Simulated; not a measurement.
# Pt2Pb2, PBE: a self-consistent calculation at fixed positions

Program: an electronic-structure code (development build), plane waves with its own PAW datasets. The cell is a known structure type with other elements put in, at an estimated volume. It was generated, and needn't be a real material.

## Input

Lengths are in Å, energies in eV and positions fractional. Keys for the starting density, mixing and convergence are left out.

```yaml
crystal:
  lattice:
    - [4.7285, 0.0, 0.0]
    - [0.0, 4.7285, 0.0]
    - [0.0, 0.0, 4.534404]
  atoms:
    - { symbol: Pt, position: [0.0, 0.5, 0.5] }
    - { symbol: Pt, position: [0.5, 0.0, 0.5] }
    - { symbol: Pb, position: [0.0, 0.0, 0.0] }
    - { symbol: Pb, position: [0.5, 0.5, 0.0] }
kpoints:
  mp_grid: { grid: [4, 4, 4], shift: [0.5, 0.5, 0.0] }
magnetization:
  spin_polarized: false
scf:
  occupations: { method: fermi_dirac }
  lower_state_search: "off"
hamiltonian:
  pseudopotentials: { kind: paw }
  xc: pbe
basis:
  ecutwfc: 420
```

## Result

- Free energy: -48857.7323 eV per cell, -12214.4331 eV per atom (its zero depends on the PAW datasets)
- Energy extrapolated to zero smearing: -48857.6748 eV per cell
- Valence electrons: 64
- k-points at the start of the run: 9
- Spin: not polarised

Electrons near each atom are the smooth valence density's integral over a sphere (radii in Å: Pt 1.40, Pb 1.40). The spheres may overlap, only waves up to 11 Å⁻¹ are summed, and the values aren't ionic charges.

| Atom | Electrons |
|---|---|
| Pt 1 | 16.65 |
| Pt 2 | 16.65 |
| Pb 3 | 11.89 |
| Pb 4 | 11.89 |

Long-wave Fourier components of the smooth valence density, as its integral over the cell times exp(-iG·r), in electrons:

| h k l | d, Å | Re | Im |
|---|---|---|---|
| 0 0 1 | 4.534 | -8.21 | 0.00 |
| 1 1 0 | 3.344 | -7.29 | 0.00 |
| 1 -1 0 | 3.344 | -7.29 | 0.00 |
| 1 1 1 | 2.691 | 32.6 | 0.00 |
| 1 1 -1 | 2.691 | 32.6 | 0.00 |
| 1 -1 1 | 2.691 | 32.6 | 0.00 |
| 1 -1 -1 | 2.691 | 32.6 | 0.00 |
| 0 2 0 | 2.364 | 27.8 | 0.00 |
| 2 0 0 | 2.364 | 27.8 | 0.00 |
| 0 0 2 | 2.267 | 26.0 | 0.00 |
| 0 2 1 | 2.096 | -4.55 | 0.00 |
| 0 2 -1 | 2.096 | -4.55 | 0.00 |
| 2 0 1 | 2.096 | -4.55 | 0.00 |
| 2 0 -1 | 2.096 | -4.55 | 0.00 |

This state isn't known to be the ground state.
